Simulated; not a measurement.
# O2LuB2, r2SCAN: a self-consistent calculation at fixed positions

Program: an electronic-structure code (development build), plane waves with its own PAW datasets. The cell is a known structure type with other elements put in, then strained and with its atoms displaced. It was generated, and needn't be a real material.

## Input

Lengths are in Å, energies in eV and positions fractional. Keys for the starting density, mixing and convergence are left out.

```yaml
crystal:
  lattice:
    - [-0.009226, 3.543022, 0.017438]
    - [3.561213, -0.009226, -0.014751]
    - [1.793133, 1.746637, -4.059874]
  atoms:
    - { symbol: O, position: [0.751182, 0.252568, 0.489458] }
    - { symbol: O, position: [0.249404, 0.754989, 0.492934] }
    - { symbol: Lu, position: [0.006278, 0.99227, 0.996865] }
    - { symbol: B, position: [0.379735, 0.369471, 0.247397] }
    - { symbol: B, position: [0.618897, 0.627132, 0.756405] }
kpoints:
  mp_grid: { grid: [6, 6, 5], shift: [0.0, 0.5, 0.5] }
magnetization:
  spin_polarized: false
scf:
  occupations: { method: fermi_dirac, width: 0.0431 }
  lower_state_search: "off"
hamiltonian:
  pseudopotentials: { kind: paw }
  xc: r2scan
basis:
  ecutwfc: 500
```

## Result

- Free energy: -16188.7382 eV per cell, -3237.7476 eV per atom (its zero depends on the PAW datasets)
- Energy extrapolated to zero smearing: -16188.7306 eV per cell
- Valence electrons: 43
- k-points at the start of the run: 90
- Spin: not polarised

Electrons near each atom are the smooth valence density's integral over a sphere (radii in Å: O 0.95, Lu 1.40, B 1.15). The spheres may overlap, only waves up to 11 Å⁻¹ are summed, and the values aren't ionic charges.

| Atom | Electrons |
|---|---|
| O 1 | 5.57 |
| O 2 | 5.56 |
| Lu 3 | 22.94 |
| B 4 | 2.47 |
| B 5 | 2.45 |

Long-wave Fourier components of the smooth valence density, as its integral over the cell times exp(-iG·r), in electrons:

| h k l | d, Å | Re | Im |
|---|---|---|---|
| 0 0 1 | 4.061 | 10.1 | -0.15 |
| 0 1 1 | 3.271 | 15.6 | 1.22 |
| 1 0 0 | 3.259 | 15.8 | -0.71 |
| 0 1 0 | 3.251 | 15.9 | 0.86 |
| 1 0 1 | 3.236 | 15.9 | -0.35 |
| 1 -1 0 | 2.518 | 9.17 | -1.52 |
| 1 1 1 | 2.505 | 9.18 | 0.21 |
| 0 1 2 | 2.164 | 14.2 | 1.19 |
| 1 0 -1 | 2.162 | 13.9 | -0.77 |
| 1 -1 -1 | 2.152 | 20.2 | -1.66 |
| 0 1 -1 | 2.147 | 14.0 | 0.41 |
| 1 0 2 | 2.141 | 13.9 | -0.03 |
| 1 1 0 | 2.133 | 20.1 | -0.04 |
| 1 1 2 | 2.131 | 20.0 | 1.20 |

This state isn't known to be the ground state.
